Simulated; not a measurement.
# Nb4Te8Rh4, a composed functional: a self-consistent calculation at fixed positions

Program: an electronic-structure code (development build), plane waves with its own PAW datasets. The cell is a known structure type with other elements put in, then strained and with its atoms displaced. It was generated, and needn't be a real material.

## Input

Lengths are in Å, energies in eV and positions fractional. Keys for the starting density, mixing and convergence are left out.

```yaml
crystal:
  lattice:
    - [8.055836, 0.047202, -0.062472]
    - [0.036273, 6.38688, -0.013398]
    - [-3.524738, -0.03522, 7.049086]
  atoms:
    - { symbol: Nb, position: [0.49147, 0.475503, 0.204406] }
    - { symbol: Nb, position: [0.507239, 0.99592, 0.29954] }
    - { symbol: Nb, position: [0.516427, 0.519759, 0.806836] }
    - { symbol: Nb, position: [0.491627, 0.012477, 0.703851] }
    - { symbol: Te, position: [0.175793, 0.756278, 0.089549] }
    - { symbol: Te, position: [0.824232, 0.238883, 0.425049] }
    - { symbol: Te, position: [0.823322, 0.24805, 0.913263] }
    - { symbol: Te, position: [0.18036, 0.745242, 0.589905] }
    - { symbol: Te, position: [0.727945, 0.745637, 0.635232] }
    - { symbol: Te, position: [0.279053, 0.236727, 0.870266] }
    - { symbol: Te, position: [0.27351, 0.247106, 0.365016] }
    - { symbol: Te, position: [0.722116, 0.755785, 0.134325] }
    - { symbol: Rh, position: [0.403725, 0.654423, 0.447001] }
    - { symbol: Rh, position: [0.609181, 0.1439, 0.06105] }
    - { symbol: Rh, position: [0.600709, 0.340534, 0.558057] }
    - { symbol: Rh, position: [0.402669, 0.846843, 0.950779] }
kpoints:
  mp_grid: { grid: [3, 3, 3], shift: [0.5, 0.5, 0.0] }
magnetization:
  spin_polarized: false
scf:
  occupations: { method: fermi_dirac }
  lower_state_search: "off"
hamiltonian:
  pseudopotentials: { kind: paw }
  xc: { exchange: r2scan, correlation: pbesol }
basis:
  ecutwfc: 500
```

## Result

- Free energy: -100015.4310 eV per cell, -6250.9644 eV per atom (its zero depends on the PAW datasets)
- Energy extrapolated to zero smearing: -100015.2770 eV per cell
- Valence electrons: 248
- k-points at the start of the run: 14
- Spin: not polarised

Electrons near each atom are the smooth valence density's integral over a sphere (radii in Å: Nb 1.40, Te 1.40, Rh 1.40). The spheres may overlap, only waves up to 11 Å⁻¹ are summed, and the values aren't ionic charges.

| Atom | Electrons |
|---|---|
| Nb 1 | 11.42 |
| Nb 2 | 11.51 |
| Nb 3 | 11.44 |
| Nb 4 | 11.45 |
| Te 5 | 14.24 |
| Te 6 | 14.29 |
| Te 7 | 14.28 |
| Te 8 | 14.26 |
| Te 9 | 14.34 |
| Te 10 | 14.35 |
| Te 11 | 14.36 |
| Te 12 | 14.42 |
| Rh 13 | 16.90 |
| Rh 14 | 16.96 |
| Rh 15 | 16.95 |
| Rh 16 | 17.00 |

Long-wave Fourier components of the smooth valence density, as its integral over the cell times exp(-iG·r), in electrons:

| h k l | d, Å | Re | Im |
|---|---|---|---|
| 1 0 0 | 7.177 | -79.4 | 1.66 |
| 0 0 1 | 7.021 | 0.37 | -0.12 |
| 1 0 -1 | 6.793 | 0.96 | -0.74 |
| 0 1 0 | 6.386 | 4.30 | -0.58 |
| 1 1 0 | 4.791 | 21.9 | -0.07 |
| 1 -1 0 | 4.751 | -23.1 | 0.18 |
| 0 1 -1 | 4.734 | 20.2 | 2.70 |
| 0 1 1 | 4.715 | 18.6 | -0.30 |
| 1 1 -1 | 4.681 | -24.1 | -2.14 |
| 1 -1 -1 | 4.625 | -20.5 | 0.55 |
| 1 0 1 | 4.162 | -1.78 | 0.76 |
| 2 0 -1 | 4.020 | 0.48 | -0.59 |
| 1 0 -2 | 3.937 | -20.5 | 1.43 |
| 2 0 0 | 3.589 | -20.5 | -0.75 |

This state isn't known to be the ground state.
